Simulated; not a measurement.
# Al4Tl2Se8, a composed functional: a self-consistent calculation at fixed positions

Program: an electronic-structure code (development build), plane waves with its own PAW datasets. The cell is a known structure type with other elements put in, at an estimated volume. It was generated, and needn't be a real material.

## Input

Lengths are in Å, energies in eV and positions fractional. Keys for the starting density, mixing and convergence are left out.

```yaml
crystal:
  lattice:
    - [0.0, 5.349256, 5.349256]
    - [5.349256, 0.0, 5.349256]
    - [5.349256, 5.349256, 0.0]
  atoms:
    - { symbol: Al, position: [0.0, 0.0, 0.0] }
    - { symbol: Al, position: [0.5, 0.0, 0.0] }
    - { symbol: Al, position: [0.0, 0.0, 0.5] }
    - { symbol: Al, position: [0.0, 0.5, 0.0] }
    - { symbol: Tl, position: [0.375, 0.375, 0.375] }
    - { symbol: Tl, position: [0.625, 0.625, 0.625] }
    - { symbol: Se, position: [0.235, 0.235, 0.235] }
    - { symbol: Se, position: [0.205, 0.765, 0.765] }
    - { symbol: Se, position: [0.235, 0.235, 0.795] }
    - { symbol: Se, position: [0.765, 0.205, 0.765] }
    - { symbol: Se, position: [0.795, 0.235, 0.235] }
    - { symbol: Se, position: [0.765, 0.765, 0.765] }
    - { symbol: Se, position: [0.235, 0.795, 0.235] }
    - { symbol: Se, position: [0.765, 0.765, 0.205] }
kpoints:
  mp_grid: { grid: [3, 3, 3], shift: [0.0, 0.0, 0.0] }
magnetization:
  spin_polarized: false
scf:
  occupations: { method: fermi_dirac }
  lower_state_search: "off"
hamiltonian:
  pseudopotentials: { kind: paw }
  xc: { exchange: { rpbe: 0.62, b88: 0.38 }, correlation: pbe }
basis:
  ecutwfc: 420
```

## Result

- Free energy: -68923.3577 eV per cell, -4923.0970 eV per atom (its zero depends on the PAW datasets)
- Energy extrapolated to zero smearing: -68923.3089 eV per cell
- Valence electrons: 166
- k-points at the start of the run: 4
- Spin: not polarised

Electrons near each atom are the smooth valence density's integral over a sphere (radii in Å: Al 1.40, Tl 1.40, Se 1.40). The spheres may overlap, only waves up to 11 Å⁻¹ are summed, and the values aren't ionic charges.

| Atom | Electrons |
|---|---|
| Al 1 | 2.27 |
| Al 2 | 2.27 |
| Al 3 | 2.27 |
| Al 4 | 2.27 |
| Tl 5 | 11.49 |
| Tl 6 | 11.49 |
| Se 7 | 15.23 |
| Se 8 | 15.23 |
| Se 9 | 15.23 |
| Se 10 | 15.23 |
| Se 11 | 15.23 |
| Se 12 | 15.23 |
| Se 13 | 15.23 |
| Se 14 | 15.23 |

Long-wave Fourier components of the smooth valence density, as its integral over the cell times exp(-iG·r), in electrons:

| h k l | d, Å | Re | Im |
|---|---|---|---|
| 0 1 0 | 6.177 | 4.76 | 0.00 |
| 1 0 0 | 6.177 | 4.76 | 0.00 |
| 0 0 1 | 6.177 | 4.76 | 0.00 |
| 1 1 1 | 6.177 | -4.76 | 0.00 |
| 1 -1 0 | 3.783 | 20.5 | 0.00 |
| 0 1 -1 | 3.783 | 20.5 | 0.00 |
| 1 0 -1 | 3.783 | 20.5 | 0.00 |
| 1 1 2 | 3.783 | -20.5 | 0.00 |
| 1 2 1 | 3.783 | -20.5 | 0.00 |
| 2 1 1 | 3.783 | -20.5 | 0.00 |
| 0 2 1 | 3.226 | 7.23 | 0.00 |
| 1 -1 1 | 3.226 | -7.23 | 0.00 |
| 1 -1 -1 | 3.226 | -7.23 | 0.00 |
| 2 0 1 | 3.226 | 7.23 | 0.00 |

This state isn't known to be the ground state.
